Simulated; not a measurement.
# Ge4Ca2Cl4, a composed functional: a self-consistent calculation at fixed positions

Program: an electronic-structure code (development build), plane waves with its own PAW datasets. The cell is a known structure type with other elements put in, at an estimated volume. It was generated, and needn't be a real material.

## Input

Lengths are in Å, energies in eV and positions fractional. Keys for the starting density, mixing and convergence are left out.

```yaml
crystal:
  lattice:
    - [4.588111, 0.0, 0.0]
    - [0.0, 4.588111, 0.0]
    - [0.0, 0.0, 11.321906]
  atoms:
    - { symbol: Ge, position: [0.25, 0.25, 0.368] }
    - { symbol: Ge, position: [0.75, 0.75, 0.632] }
    - { symbol: Ca, position: [0.25, 0.25, 0.749] }
    - { symbol: Ca, position: [0.75, 0.75, 0.251] }
    - { symbol: Cl, position: [0.25, 0.25, 0.108] }
    - { symbol: Cl, position: [0.75, 0.75, 0.892] }
    - { symbol: Ge, position: [0.75, 0.25, 0.0] }
    - { symbol: Ge, position: [0.25, 0.75, 0.0] }
    - { symbol: Cl, position: [0.75, 0.25, 0.5] }
    - { symbol: Cl, position: [0.25, 0.75, 0.5] }
kpoints:
  mp_grid: { grid: [4, 4, 2], shift: [0.0, 0.0, 0.5] }
magnetization:
  spin_polarized: false
scf:
  occupations: { method: fermi_dirac }
  lower_state_search: "off"
hamiltonian:
  pseudopotentials: { kind: paw }
  xc: { exchange: r2scan, correlation: pbesol }
basis:
  ecutwfc: 500
```

## Result

- Free energy: -25226.9317 eV per cell, -2522.6932 eV per atom (its zero depends on the PAW datasets)
- Energy extrapolated to zero smearing: -25226.7898 eV per cell
- Valence electrons: 104
- k-points at the start of the run: 6
- Spin: not polarised

Electrons near each atom are the smooth valence density's integral over a sphere (radii in Å: Ge 1.40, Ca 1.40, Cl 1.28). The spheres may overlap, only waves up to 11 Å⁻¹ are summed, and the values aren't ionic charges.

| Atom | Electrons |
|---|---|
| Ge 1 | 12.54 |
| Ge 2 | 12.54 |
| Ca 3 | 8.25 |
| Ca 4 | 8.25 |
| Cl 5 | 6.30 |
| Cl 6 | 6.30 |
| Ge 7 | 12.70 |
| Ge 8 | 12.70 |
| Cl 9 | 6.23 |
| Cl 10 | 6.23 |

Long-wave Fourier components of the smooth valence density, as its integral over the cell times exp(-iG·r), in electrons:

| h k l | d, Å | Re | Im |
|---|---|---|---|
| 0 0 1 | 11.322 | 5.70 | 0.00 |
| 0 0 2 | 5.661 | 20.4 | 0.00 |
| 0 1 1 | 4.252 | -8.98 | 0.00 |
| 0 1 -1 | 4.252 | 8.98 | 0.00 |
| 1 0 1 | 4.252 | -8.98 | 0.00 |
| 1 0 -1 | 4.252 | 8.98 | 0.00 |
| 0 0 3 | 3.774 | 26.0 | 0.00 |
| 0 1 2 | 3.564 | 12.5 | 0.00 |
| 0 1 -2 | 3.564 | -12.5 | 0.00 |
| 1 0 2 | 3.564 | 12.5 | 0.00 |
| 1 0 -2 | 3.564 | -12.5 | 0.00 |
| 1 1 0 | 3.244 | -11.4 | 0.00 |
| 1 -1 0 | 3.244 | 11.4 | 0.00 |
| 1 1 1 | 3.119 | 19.7 | 0.00 |

This state isn't known to be the ground state.
